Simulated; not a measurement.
# Sb2Cl10, a composed functional: a self-consistent calculation at fixed positions

Program: an electronic-structure code (development build), plane waves with its own PAW datasets. The cell is strained, with displaced atoms. It was generated, and needn't be a real material.

## Input

Lengths are in Å, energies in eV and positions fractional. Keys for the starting density, mixing and convergence are left out.

```yaml
crystal:
  lattice:
    - [7.375154, -0.036269, -0.055473]
    - [-3.718987, 6.06967, -0.001371]
    - [-0.059406, -0.035994, 7.572444]
  atoms:
    - { symbol: Sb, position: [0.667146, 0.344147, 0.745959] }
    - { symbol: Sb, position: [0.343698, 0.683177, 0.263091] }
    - { symbol: Cl, position: [0.848949, 0.689699, 0.756579] }
    - { symbol: Cl, position: [0.166277, 0.823844, 0.259586] }
    - { symbol: Cl, position: [0.31984, 0.156245, 0.744665] }
    - { symbol: Cl, position: [0.132582, 0.291186, 0.24394] }
    - { symbol: Cl, position: [0.875466, 0.183773, 0.761898] }
    - { symbol: Cl, position: [0.676869, 0.820937, 0.234063] }
    - { symbol: Cl, position: [0.66478, 0.30796, 0.445072] }
    - { symbol: Cl, position: [0.360643, 0.670453, 0.963508] }
    - { symbol: Cl, position: [0.670192, 0.355458, 0.067715] }
    - { symbol: Cl, position: [0.33612, 0.647042, 0.535479] }
kpoints:
  mp_grid: { grid: [3, 3, 3], shift: [0.5, 0.5, 0.5] }
magnetization:
  spin_polarized: false
scf:
  occupations: { method: fermi_dirac, width: 0.0171 }
  lower_state_search: "off"
hamiltonian:
  pseudopotentials: { kind: paw }
  xc: { exchange: r2scan, correlation: pbesol }
basis:
  ecutwfc: 500
```

## Result

- Free energy: -23889.1225 eV per cell, -1990.7602 eV per atom (its zero depends on the PAW datasets)
- Energy extrapolated to zero smearing: -23889.1225 eV per cell
- Valence electrons: 100
- k-points at the start of the run: 14
- Spin: not polarised

Electrons near each atom are the smooth valence density's integral over a sphere (radii in Å: Sb 1.40, Cl 1.28). The spheres may overlap, only waves up to 11 Å⁻¹ are summed, and the values aren't ionic charges.

| Atom | Electrons |
|---|---|
| Sb 1 | 13.54 |
| Sb 2 | 14.06 |
| Cl 3 | 6.41 |
| Cl 4 | 6.50 |
| Cl 5 | 6.33 |
| Cl 6 | 6.26 |
| Cl 7 | 6.23 |
| Cl 8 | 6.41 |
| Cl 9 | 6.30 |
| Cl 10 | 6.35 |
| Cl 11 | 6.24 |
| Cl 12 | 6.48 |

Long-wave Fourier components of the smooth valence density, as the integral over the cell of the density times exp(-iG·r), in electrons:

| h k l | d, Å | Re | Im |
|---|---|---|---|
| 0 0 1 | 7.572 | -0.51 | -1.96 |
| 1 -1 0 | 6.326 | -15.2 | 0.67 |
| 1 0 0 | 6.269 | -16.7 | 0.54 |
| 0 1 0 | 6.051 | -17.2 | 0.65 |
| 1 -1 -1 | 4.874 | -20.5 | -2.33 |
| 1 0 -1 | 4.872 | 21.7 | 0.20 |
| 1 -1 1 | 4.835 | 25.0 | 2.64 |
| 1 0 1 | 4.786 | -20.8 | 4.07 |
| 0 1 -1 | 4.749 | -23.2 | 1.76 |
| 0 1 1 | 4.705 | 22.9 | -0.47 |
| 0 0 2 | 3.786 | -31.7 | 0.74 |
| 2 -1 0 | 3.687 | 28.6 | 1.20 |
| 1 -2 0 | 3.554 | 27.5 | 1.11 |
| 1 1 0 | 3.524 | 27.6 | -5.67 |

This state isn't known to be the ground state.
